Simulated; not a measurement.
# NFeZr4, HSE06: a self-consistent calculation at fixed positions

Program: an electronic-structure code (development build), plane waves with its own PAW datasets. The cell is a crystal's, with a point defect. It was generated, and needn't be a real material.

## Input

Lengths are in Å, energies in eV and positions fractional. Keys for the starting density, mixing and convergence are left out.

```yaml
crystal:
  lattice:
    - [-3.234762, 3.216477, 2.827593]
    - [3.227521, -3.222633, 2.826355]
    - [3.247728, 3.235599, -2.834617]
  atoms:
    - { symbol: "N", position: [0.250397, 0.24416, 0.99688] }
    - { symbol: Fe, position: [0.7468, 0.754815, 0.003707] }
    - { symbol: Zr, position: [0.663768, 0.156393, 0.834798] }
    - { symbol: Zr, position: [0.174411, 0.331959, 0.504095] }
    - { symbol: Zr, position: [0.310261, 0.828191, 0.14594] }
    - { symbol: Zr, position: [0.833936, 0.672232, 0.502966] }
kpoints:
  mp_grid: { grid: [3, 3, 2], shift: [0, 0, 0] }
magnetization:
  spin_polarized: false
scf:
  occupations: { method: fermi_dirac }
hamiltonian:
  pseudopotentials: { kind: paw }
  xc: hse06
basis:
  ecutwfc: 420
```

## Result

The hybrid ran on the mesh above. Its free energy and density were then corrected to a 4×4×4 mesh, by adding the change that a PBE run showed between the two meshes.

- Free energy: -21605.1847 eV per cell, -3600.8641 eV per atom (its zero depends on the PAW datasets)
- Valence electrons: 69
- k-points at the start of the run: 10
- Spin: not polarised

Electrons near each atom are the smooth valence density's integral over a sphere (radii in Å: N 1.02, Fe 1.40, Zr 1.40). The spheres may overlap, only waves up to 11 Å⁻¹ are summed, and the values aren't ionic charges.

| Atom | Electrons |
|---|---|
| N 1 | 4.48 |
| Fe 2 | 15.79 |
| Zr 3 | 9.87 |
| Zr 4 | 9.87 |
| Zr 5 | 9.87 |
| Zr 6 | 9.86 |

Long-wave Fourier components of the smooth valence density, as its integral over the cell times exp(-iG·r), in electrons:

| h k l | d, Å | Re | Im |
|---|---|---|---|
| 0 0 1 | 4.580 | 10.3 | 0.73 |
| 1 -1 0 | 4.561 | 9.99 | -0.16 |
| 1 0 -1 | 4.264 | -0.49 | 9.60 |
| 0 1 -1 | 4.257 | 1.06 | 9.54 |
| 0 1 0 | 4.253 | 1.10 | 9.92 |
| 1 0 0 | 4.248 | 0.34 | 8.58 |
| 1 -1 -1 | 3.238 | 2.47 | 0.78 |
| 1 -1 1 | 3.226 | 0.81 | -0.25 |
| 1 1 -1 | 2.827 | 7.21 | 0.39 |
| 1 0 -2 | 2.583 | 13.4 | 7.05 |
| 0 1 -2 | 2.578 | -14.1 | 7.88 |
| 0 1 1 | 2.576 | 14.7 | 8.19 |
| 2 -1 -1 | 2.574 | -15.9 | 7.16 |
| 1 0 1 | 2.572 | -13.7 | 6.25 |

This state isn't known to be the ground state.
